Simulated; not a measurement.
# TiTe2, PBEsol: a self-consistent calculation at fixed positions

Program: an electronic-structure code (development build), plane waves with its own PAW datasets. The cell is disordered. It was generated, and needn't be a real material.

## Input

Lengths are in Å, energies in eV and positions fractional. Keys for the starting density, mixing and convergence are left out.

```yaml
crystal:
  lattice:
    - [4.596587, -0.021565, 0.334047]
    - [-0.628523, 3.305641, 0.021362]
    - [-0.374026, -0.386292, 5.374966]
  atoms:
    - { symbol: Ti, position: [0.048346, 0.36774, 0.018803] }
    - { symbol: Te, position: [0.600663, 0.695198, 0.742155] }
    - { symbol: Te, position: [0.501131, 0.093243, 0.317151] }
kpoints:
  mp_grid: { grid: [4, 6, 4], shift: [0.5, 0.5, 0.5] }
magnetization:
  spin_polarized: false
scf:
  occupations: { method: fermi_dirac }
  lower_state_search: "off"
hamiltonian:
  pseudopotentials: { kind: paw }
  xc: pbesol
basis:
  ecutwfc: 420
```

## Result

- Free energy: -16276.6030 eV per cell, -5425.5343 eV per atom (its zero depends on the PAW datasets)
- Energy extrapolated to zero smearing: -16276.5246 eV per cell
- Valence electrons: 44
- k-points at the start of the run: 48
- Spin: not polarised

Electrons near each atom are the smooth valence density's integral over a sphere (radii in Å: Ti 1.40, Te 1.40). The spheres may overlap, only waves up to 11 Å⁻¹ are summed, and the values aren't ionic charges.

| Atom | Electrons |
|---|---|
| Ti 1 | 10.55 |
| Te 2 | 14.15 |
| Te 3 | 14.13 |

Long-wave Fourier components of the smooth valence density, as its integral over the cell times exp(-iG·r), in electrons:

| h k l | d, Å | Re | Im |
|---|---|---|---|
| 0 0 1 | 5.395 | 3.85 | -0.04 |
| 1 0 0 | 4.524 | -13.4 | 4.59 |
| 1 0 -1 | 3.478 | 18.8 | -2.93 |
| 1 0 1 | 3.456 | 5.85 | -2.48 |
| 0 1 0 | 3.299 | -0.18 | -1.77 |
| 1 -1 0 | 2.946 | -3.06 | 6.52 |
| 0 1 -1 | 2.881 | 6.10 | 5.91 |
| 0 1 1 | 2.752 | -20.4 | -12.4 |
| 0 0 2 | 2.697 | -7.56 | 3.94 |
| 1 -1 1 | 2.632 | -8.26 | 20.9 |
| 1 -1 -1 | 2.542 | 7.53 | -5.75 |
| 1 1 0 | 2.453 | -13.7 | -6.05 |
| 1 0 -2 | 2.323 | 16.1 | 0.13 |
| 1 0 2 | 2.310 | 15.9 | -12.0 |

This state isn't known to be the ground state.
